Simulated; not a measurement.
# TbPd2Si2, r2SCAN: a self-consistent calculation at fixed positions

Program: an electronic-structure code (development build), plane waves with its own PAW datasets. The cell matches entry 1539556 of the Crystallography Open Database, at 1.048 times its volume per atom.

## Input

Lengths are in Å, energies in eV and positions fractional. Keys for the starting density, mixing and convergence are left out.

```yaml
crystal:
  lattice:
    - [0.0, 4.127091, 0.0]
    - [4.127091, 0.0, 0.0]
    - [2.063546, 2.063546, -5.028083]
  atoms:
    - { symbol: Tb, position: [0.0, 0.0, 0.0] }
    - { symbol: Pd, position: [0.75, 0.25, 0.5] }
    - { symbol: Pd, position: [0.25, 0.75, 0.5] }
    - { symbol: Si, position: [0.383, 0.383, 0.234] }
    - { symbol: Si, position: [0.617, 0.617, 0.766] }
kpoints:
  mp_grid: { grid: [5, 5, 4], shift: [0.5, 0.5, 0.5] }
magnetization:
  spin_polarized: false
scf:
  occupations: { method: fermi_dirac, width: 0.1101 }
  lower_state_search: standard
hamiltonian:
  pseudopotentials: { kind: paw }
  xc: r2scan
basis:
  ecutwfc: 500
```

## Result

- Free energy: -25205.7151 eV per cell, -5041.1430 eV per atom (its zero depends on the PAW datasets)
- Energy extrapolated to zero smearing: -25205.6159 eV per cell
- Valence electrons: 63
- k-points at the start of the run: 50 (the crystal's symmetry wasn't imposed)
- Spin: not polarised

Electrons near each atom are the smooth valence density's integral over a sphere (radii in Å: Tb 1.40, Pd 1.40, Si 1.40). The spheres may overlap, only waves up to 11 Å⁻¹ are summed, and the values aren't ionic charges.

| Atom | Electrons |
|---|---|
| Tb 1 | 16.75 |
| Pd 2 | 17.59 |
| Pd 3 | 17.59 |
| Si 4 | 3.70 |
| Si 5 | 3.70 |

Long-wave Fourier components of the smooth valence density, as its integral over the cell times exp(-iG·r), in electrons:

| h k l | d, Å | Re | Im |
|---|---|---|---|
| 0 0 1 | 5.028 | -14.6 | 0.00 |
| 0 1 1 | 3.818 | 10.8 | 0.00 |
| 1 0 1 | 3.818 | 10.8 | 0.00 |
| 0 1 0 | 3.818 | 10.8 | 0.00 |
| 1 0 0 | 3.818 | 10.8 | 0.00 |
| 1 -1 0 | 2.918 | -9.57 | 0.00 |
| 1 1 1 | 2.918 | -9.57 | 0.00 |
| 0 1 2 | 2.602 | 11.0 | 0.00 |
| 1 0 2 | 2.602 | 11.0 | 0.00 |
| 0 1 -1 | 2.602 | 11.0 | 0.00 |
| 1 0 -1 | 2.602 | 11.0 | 0.00 |
| 1 1 2 | 2.524 | 30.0 | 0.00 |
| 1 -1 1 | 2.524 | 30.0 | 0.00 |
| 1 -1 -1 | 2.524 | 30.0 | 0.00 |

This state isn't known to be the ground state.
